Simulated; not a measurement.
# CdPtC6N6, RPBE: a self-consistent calculation at fixed positions

Program: an electronic-structure code (development build), plane waves with its own PAW datasets. The cell is strained, with displaced atoms. It was generated, and needn't be a real material.

## Input

Lengths are in Å, energies in eV and positions fractional. Keys for the starting density, mixing and convergence are left out.

```yaml
crystal:
  lattice:
    - [-0.02227792, 5.75251716, 5.72777793]
    - [5.4446377, 0.11615136, 5.58934864]
    - [5.60371786, 5.77316803, -0.0429288]
  atoms:
    - { symbol: Cd, position: [0.48555892, 0.50203117, 0.50485639] }
    - { symbol: Pt, position: [0.99888232, 0.01626621, 0.9940638] }
    - { symbol: C, position: [0.18872494, 0.17882152, 0.82651297] }
    - { symbol: C, position: [0.8230225, 0.81233327, 0.18513621] }
    - { symbol: C, position: [0.78868486, 0.19067514, 0.18841724] }
    - { symbol: C, position: [0.18071106, 0.81379742, 0.8184754] }
    - { symbol: C, position: [0.1860715, 0.8022002, 0.19243452] }
    - { symbol: C, position: [0.81389574, 0.19083868, 0.80926182] }
    - { symbol: "N", position: [0.29388629, 0.29745036, 0.70615338] }
    - { symbol: "N", position: [0.70605218, 0.71178319, 0.29933767] }
    - { symbol: "N", position: [0.71677882, 0.28756328, 0.2815121] }
    - { symbol: "N", position: [0.28686317, 0.71588845, 0.71203926] }
    - { symbol: "N", position: [0.29534153, 0.70455775, 0.28352971] }
    - { symbol: "N", position: [0.71972032, 0.2856389, 0.71672626] }
kpoints:
  mp_grid: { grid: [3, 3, 3], shift: [0.0, 0.0, 0.0] }
magnetization:
  spin_polarized: false
scf:
  occupations: { method: fermi_dirac }
  lower_state_search: "off"
hamiltonian:
  pseudopotentials: { kind: paw }
  xc: rpbe
basis:
  ecutwfc: 420
```

## Result

- Free energy: -24619.9313 eV per cell, -1758.5665 eV per atom (its zero depends on the PAW datasets)
- Energy extrapolated to zero smearing: -24619.9313 eV per cell
- Valence electrons: 92
- k-points at the start of the run: 14
- Spin: not polarised

Electrons near each atom are the smooth valence density's integral over a sphere (radii in Å: Cd 1.40, Pt 1.40, C 1.06, N 1.02). The spheres may overlap, only waves up to 11 Å⁻¹ are summed, and the values aren't ionic charges.

| Atom | Electrons |
|---|---|
| Cd 1 | 18.52 |
| Pt 2 | 17.35 |
| C 3 | 4.24 |
| C 4 | 4.26 |
| C 5 | 5.03 |
| C 6 | 4.72 |
| C 7 | 4.60 |
| C 8 | 5.00 |
| N 9 | 5.05 |
| N 10 | 5.08 |
| N 11 | 5.55 |
| N 12 | 5.37 |
| N 13 | 5.34 |
| N 14 | 5.54 |

Long-wave Fourier components of the smooth valence density, as its integral over the cell times exp(-iG·r), in electrons:

| h k l | d, Å | Re | Im |
|---|---|---|---|
| 0 0 1 | 6.598 | -0.50 | 0.96 |
| 1 0 0 | 6.563 | -0.92 | -1.21 |
| 1 1 1 | 6.527 | 0.29 | -1.50 |
| 0 1 0 | 6.351 | -1.30 | -1.30 |
| 1 0 1 | 5.703 | 51.1 | 2.06 |
| 1 1 0 | 5.677 | 51.8 | 0.49 |
| 0 1 1 | 5.532 | 50.8 | -1.74 |
| 2 1 1 | 4.059 | 20.4 | 3.30 |
| 1 0 -1 | 4.028 | 20.6 | 0.78 |
| 1 1 2 | 4.021 | 20.0 | -1.16 |
| 0 1 -1 | 3.989 | 20.4 | -2.25 |
| 1 -1 0 | 3.922 | 19.3 | 3.09 |
| 1 2 1 | 3.899 | 20.2 | -0.71 |
| 2 1 2 | 3.458 | -1.70 | -1.90 |

This state isn't known to be the ground state.
